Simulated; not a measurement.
# OsK, PBE +U: a self-consistent calculation at fixed positions

Program: an electronic-structure code (development build), plane waves with its own PAW datasets. The cell is a known structure type with other elements put in, then strained and with its atoms displaced. It was generated, and needn't be a real material.

## Input

Lengths are in Å, energies in eV and positions fractional. Keys for the starting density, mixing and convergence are left out.

```yaml
crystal:
  lattice:
    - [4.149027, -0.015427, 0.006923]
    - [-0.015427, 4.175715, -0.000178]
    - [0.006923, -0.000178, 4.175218]
  atoms:
    - { symbol: Os, position: [0.565148, 0.489861, 0.550975] }
    - { symbol: K, position: [0.862765, 0.974067, 0.01258] }
kpoints:
  mp_grid: { grid: [4, 4, 4], shift: [0.0, 0.0, 0.0] }
magnetization:
  spin_polarized: false
scf:
  occupations: { method: methfessel_paxton, width: 0.0292 }
  lower_state_search: "off"
hamiltonian:
  pseudopotentials: { kind: paw }
  xc: pbe
  hubbard:
    projectors: all-electron-ortho-atomic
    sites: [{ species: Os, l: d, u: 4.12, j: 0.82 }]
basis:
  ecutwfc: 420
```

## Result

- Free energy: -12913.5621 eV per cell, -6456.7811 eV per atom (its zero depends on the PAW datasets)
- Energy extrapolated to zero smearing: -12913.5619 eV per cell
- Valence electrons: 25
- k-points at the start of the run: 36
- Spin: not polarised

Electrons near each atom are the smooth valence density's integral over a sphere (radii in Å: Os 1.40, K 1.40). The spheres may overlap, only waves up to 11 Å⁻¹ are summed, and the values aren't ionic charges.

| Atom | Electrons |
|---|---|
| Os 1 | 14.32 |
| K 2 | 7.90 |

Eigenvalues of the Hubbard occupation matrices (for one spin):

- Os 1 5d: 0.10 0.48 0.98 0.98 0.98

Long-wave Fourier components of the smooth valence density, as its integral over the cell times exp(-iG·r), in electrons:

| h k l | d, Å | Re | Im |
|---|---|---|---|
| 0 1 0 | 4.176 | -5.42 | 0.29 |
| 0 0 1 | 4.175 | -4.78 | 3.19 |
| 1 0 0 | 4.149 | -6.67 | 9.56 |
| 1 -1 0 | 2.954 | 11.8 | -0.90 |
| 0 1 -1 | 2.953 | 13.0 | 4.50 |
| 0 1 1 | 2.952 | 13.5 | -1.84 |
| 1 0 1 | 2.948 | 10.2 | -2.48 |
| 1 0 -1 | 2.938 | 11.8 | 3.20 |
| 1 1 0 | 2.932 | 11.0 | 1.19 |
| 1 -1 1 | 2.414 | -1.69 | 7.37 |
| 1 -1 -1 | 2.409 | -4.17 | 3.88 |
| 1 1 1 | 2.402 | -3.16 | 7.57 |
| 1 1 -1 | 2.397 | -5.24 | 3.72 |
| 0 2 0 | 2.088 | 8.28 | 1.69 |

This state isn't known to be the ground state.
